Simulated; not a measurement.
# Pr2Mn2SnC, PBE +U: a self-consistent calculation at fixed positions

Program: an electronic-structure code (development build), plane waves with its own PAW datasets. The cell is a known structure type with other elements put in, at an estimated volume. It was generated, and needn't be a real material.

## Input

Lengths are in Å, energies in eV and positions fractional. Keys for the starting density, mixing and convergence are left out.

```yaml
crystal:
  lattice:
    - [-2.11395114, 3.22492838, 4.74737194]
    - [4.22790228, 0.0, 0.0]
    - [2.11395114, 3.22492838, -4.74737194]
  atoms:
    - { symbol: Pr, position: [0.30991, 0.80991, 0.69009], spin: 2.0 }
    - { symbol: Pr, position: [0.69009, 0.19009, 0.30991], spin: 2.0 }
    - { symbol: Mn, position: [0.7956, 0.5, 0.7956], spin: 4.5 }
    - { symbol: Mn, position: [0.2044, 0.5, 0.2044], spin: 4.5 }
    - { symbol: Sn, position: [0.0, 0.0, 0.0], spin: 0.0 }
    - { symbol: C, position: [0.5, 0.5, 0.5], spin: 0.0 }
kpoints:
  mp_grid: { grid: [4, 5, 4], shift: [0.0, 0.5, 0.0] }
magnetization:
  spin_polarized: true
scf:
  occupations: { method: fermi_dirac }
hamiltonian:
  pseudopotentials: { kind: paw }
  xc: pbe
  hubbard:
    projectors: atomic
    sites:
      - { species: Mn, l: d, u_eff: 2.54 }
      - { species: Pr, l: f, u_eff: 7.16 }
basis:
  ecutwfc: 420
```

## Result

- Free energy: -27937.6568 eV per cell, -4656.2761 eV per atom (its zero depends on the PAW datasets)
- Energy extrapolated to zero smearing: -27937.5915 eV per cell
- Valence electrons: 74
- k-points at the start of the run: 42 (the crystal's symmetry wasn't imposed)
- Spin: collinear
- Total spin moment of the cell: about 4.5 μB

Electrons near each atom are the smooth valence density's integral over a sphere (radii in Å: Pr 1.40, Mn 1.40, Sn 1.40, C 1.06). The spheres may overlap, only waves up to 11 Å⁻¹ are summed, and the values aren't ionic charges. The spin moments are the program's own, from other spheres that don't overlap.

| Atom | Electrons | Spin moment, μB |
|---|---|---|
| Pr 1 | 10.33 | 2.02 |
| Pr 2 | 10.33 | 2.02 |
| Mn 3 | 14.80 | 2.79 |
| Mn 4 | 14.80 | -2.80 |
| Sn 5 | 12.64 | -0.01 |
| C 6 | 3.77 | -0.03 |

Long-wave Fourier components of the smooth valence density, as its integral over the cell times exp(-iG·r), in electrons:

| h k l | d, Å | Re | Im |
|---|---|---|---|
| 0 0 1 | 5.335 | 8.46 | 0.00 |
| 1 0 0 | 5.335 | 8.46 | 0.00 |
| 1 0 -1 | 4.747 | 27.0 | 0.00 |
| 0 1 0 | 3.862 | -11.3 | 0.00 |
| 1 -1 -1 | 3.862 | -11.3 | 0.00 |
| 0 1 1 | 3.536 | -7.92 | 0.01 |
| 1 -1 0 | 3.536 | -7.92 | 0.01 |
| 1 0 1 | 3.225 | 5.42 | 0.01 |
| 1 0 -2 | 2.841 | 20.5 | -0.01 |
| 2 0 -1 | 2.841 | 20.5 | 0.01 |
| 0 1 -1 | 2.836 | 11.7 | 0.01 |
| 1 1 0 | 2.836 | 11.7 | -0.01 |
| 1 -1 -2 | 2.836 | 11.7 | 0.01 |
| 2 -1 -1 | 2.836 | 11.7 | -0.01 |

This state isn't known to be the ground state. An open f shell has many self-consistent states, and a run often ends in a higher one.
